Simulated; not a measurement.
# NIrPd2Co2O4, r2SCAN +U: a self-consistent calculation at fixed positions

Program: an electronic-structure code (development build), plane waves with its own PAW datasets. The cell is a stack of two films. It was generated, and needn't be a real material.

## Input

Lengths are in Å, energies in eV and positions fractional. Keys for the starting density, mixing and convergence are left out.

```yaml
crystal:
  lattice:
    - [2.783604, 0.009686, -0.021145]
    - [0.710157, 2.702431, -0.047855]
    - [-0.11157, -0.24064, 15.384925]
  atoms:
    - { symbol: "N", position: [0.793009, 0.054201, 0.138058] }
    - { symbol: Ir, position: [0.276418, 0.563666, 0.045624], spin: 1.0 }
    - { symbol: Pd, position: [0.05231, 0.272724, 0.460575], spin: 1.0 }
    - { symbol: Pd, position: [0.72607, 0.915966, 0.820334], spin: 1.0 }
    - { symbol: Co, position: [0.771347, 0.890724, 0.262875], spin: 3.0 }
    - { symbol: Co, position: [0.403445, 0.568726, 0.639421], spin: 3.0 }
    - { symbol: O, position: [0.022258, 0.280766, 0.577199] }
    - { symbol: O, position: [0.730857, 0.925006, 0.964944] }
    - { symbol: O, position: [0.052944, 0.235945, 0.32385] }
    - { symbol: O, position: [0.762636, 0.936, 0.694931] }
kpoints:
  mp_grid: { grid: [7, 7, 2], shift: [0.0, 0.0, 0.0] }
magnetization:
  spin_polarized: true
scf:
  occupations: { method: fermi_dirac }
hamiltonian:
  pseudopotentials: { kind: paw }
  xc: r2scan
  hubbard:
    projectors: all-electron-ortho-atomic
    sites: [{ species: Co, l: d, u_eff: 2.88 }]
basis:
  ecutwfc: 500
```

## Result

- Free energy: -38830.6669 eV per cell, -3883.0667 eV per atom (its zero depends on the PAW datasets)
- Energy extrapolated to zero smearing: -38830.6118 eV per cell
- Valence electrons: 116
- k-points at the start of the run: 50
- Spin: collinear
- Total spin moment of the cell: about 4.8 μB

Electrons near each atom are the smooth valence density's integral over a sphere (radii in Å: N 1.02, Ir 1.40, Pd 1.40, Co 1.39, O 0.95). The spheres may overlap, only waves up to 11 Å⁻¹ are summed, and the values aren't ionic charges. The spin moments are the program's own, from other spheres that don't overlap.

| Atom | Electrons | Spin moment, μB |
|---|---|---|
| N 1 | 4.63 | -0.54 |
| Ir 2 | 15.94 | 0.17 |
| Pd 3 | 17.64 | -0.03 |
| Pd 4 | 17.30 | 0.00 |
| Co 5 | 17.32 | 2.12 |
| Co 6 | 17.82 | 1.94 |
| O 7 | 5.92 | -0.01 |
| O 8 | 5.62 | 0.19 |
| O 9 | 5.85 | 0.19 |
| O 10 | 5.83 | 0.01 |

Long-wave Fourier components of the smooth valence density, as its integral over the cell times exp(-iG·r), in electrons:

| h k l | d, Å | Re | Im |
|---|---|---|---|
| 0 0 1 | 15.378 | -6.67 | 3.69 |
| 0 0 2 | 7.689 | -1.84 | -6.68 |
| 0 0 3 | 5.126 | 9.49 | 2.04 |
| 0 0 4 | 3.845 | 6.99 | -11.9 |
| 0 0 5 | 3.076 | 2.55 | -39.3 |
| 0 1 0 | 2.699 | 7.78 | 4.95 |
| 1 0 0 | 2.690 | 7.54 | 12.4 |
| 0 1 -1 | 2.673 | 15.5 | 22.7 |
| 1 0 -1 | 2.652 | -11.5 | 22.5 |
| 1 0 1 | 2.647 | -10.2 | -6.08 |
| 0 1 1 | 2.644 | 1.13 | 12.6 |
| 0 1 -2 | 2.572 | -26.3 | -35.8 |
| 0 0 6 | 2.563 | 8.55 | 25.3 |
| 1 0 -2 | 2.544 | 22.0 | -37.5 |

This state isn't known to be the ground state.
